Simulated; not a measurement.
# Bi2Ga4O8, LDA: a self-consistent calculation at fixed positions

Program: an electronic-structure code (development build), plane waves with its own PAW datasets. The cell is a known structure type with other elements put in, at an estimated volume. It was generated, and needn't be a real material.

## Input

Lengths are in Å, energies in eV and positions fractional. Keys for the starting density, mixing and convergence are left out.

```yaml
crystal:
  lattice:
    - [-8.677394, 0.0, 0.0]
    - [0.0, 0.0, 5.282332]
    - [0.0, 4.768266, 2.641166]
  atoms:
    - { symbol: Bi, position: [0.75, 0.9697, 0.0564] }
    - { symbol: Bi, position: [0.25, 0.0261, 0.9436] }
    - { symbol: Ga, position: [0.9476, 0.2871, 0.3452] }
    - { symbol: Ga, position: [0.0524, 0.6323, 0.6548] }
    - { symbol: Ga, position: [0.5524, 0.2871, 0.3452] }
    - { symbol: Ga, position: [0.4476, 0.6323, 0.6548] }
    - { symbol: O, position: [0.9405, 0.631, 0.3652] }
    - { symbol: O, position: [0.0595, 0.9962, 0.6348] }
    - { symbol: O, position: [0.5595, 0.631, 0.3652] }
    - { symbol: O, position: [0.4405, 0.9962, 0.6348] }
    - { symbol: O, position: [0.0, 0.3257, 0.0] }
    - { symbol: O, position: [0.5, 0.3257, 0.0] }
    - { symbol: O, position: [0.75, 0.1309, 0.3812] }
    - { symbol: O, position: [0.25, 0.5121, 0.6188] }
kpoints:
  mp_grid: { grid: [2, 4, 4], shift: [0.0, 0.0, 0.0] }
magnetization:
  spin_polarized: false
scf:
  occupations: { method: methfessel_paxton, width: 0.0358 }
  lower_state_search: "off"
hamiltonian:
  pseudopotentials: { kind: paw }
  xc: lda
basis:
  ecutwfc: 420
```

## Result

- Free energy: -43441.4350 eV per cell, -3102.9596 eV per atom (its zero depends on the PAW datasets)
- Energy extrapolated to zero smearing: -43441.4344 eV per cell
- Valence electrons: 130
- k-points at the start of the run: 14
- Spin: not polarised

Electrons near each atom are the smooth valence density's integral over a sphere (radii in Å: Bi 1.40, Ga 1.40, O 0.95). The spheres may overlap, only waves up to 11 Å⁻¹ are summed, and the values aren't ionic charges.

| Atom | Electrons |
|---|---|
| Bi 1 | 12.56 |
| Bi 2 | 12.56 |
| Ga 3 | 13.22 |
| Ga 4 | 13.22 |
| Ga 5 | 13.22 |
| Ga 6 | 13.22 |
| O 7 | 5.66 |
| O 8 | 5.66 |
| O 9 | 5.66 |
| O 10 | 5.66 |
| O 11 | 5.66 |
| O 12 | 5.66 |
| O 13 | 5.68 |
| O 14 | 5.68 |

Long-wave Fourier components of the smooth valence density, as its integral over the cell times exp(-iG·r), in electrons:

| h k l | d, Å | Re | Im |
|---|---|---|---|
| 0 0 1 | 4.768 | -15.0 | 0.00 |
| 0 1 0 | 4.621 | -1.18 | -9.70 |
| 0 1 1 | 4.621 | -1.18 | -9.70 |
| 2 0 0 | 4.339 | 27.6 | 0.00 |
| 1 0 1 | 4.179 | 30.9 | 0.00 |
| 1 0 -1 | 4.179 | -30.9 | 0.00 |
| 1 1 0 | 4.079 | 9.31 | 5.20 |
| 1 1 1 | 4.079 | -9.31 | -5.20 |
| 1 -1 0 | 4.079 | -9.31 | 5.20 |
| 1 -1 -1 | 4.079 | 9.31 | -5.20 |
| 2 0 1 | 3.209 | -25.0 | 0.00 |
| 2 0 -1 | 3.209 | -25.0 | 0.00 |
| 2 1 0 | 3.163 | -30.0 | -3.65 |
| 2 1 1 | 3.163 | -30.0 | -3.65 |

This state isn't known to be the ground state.
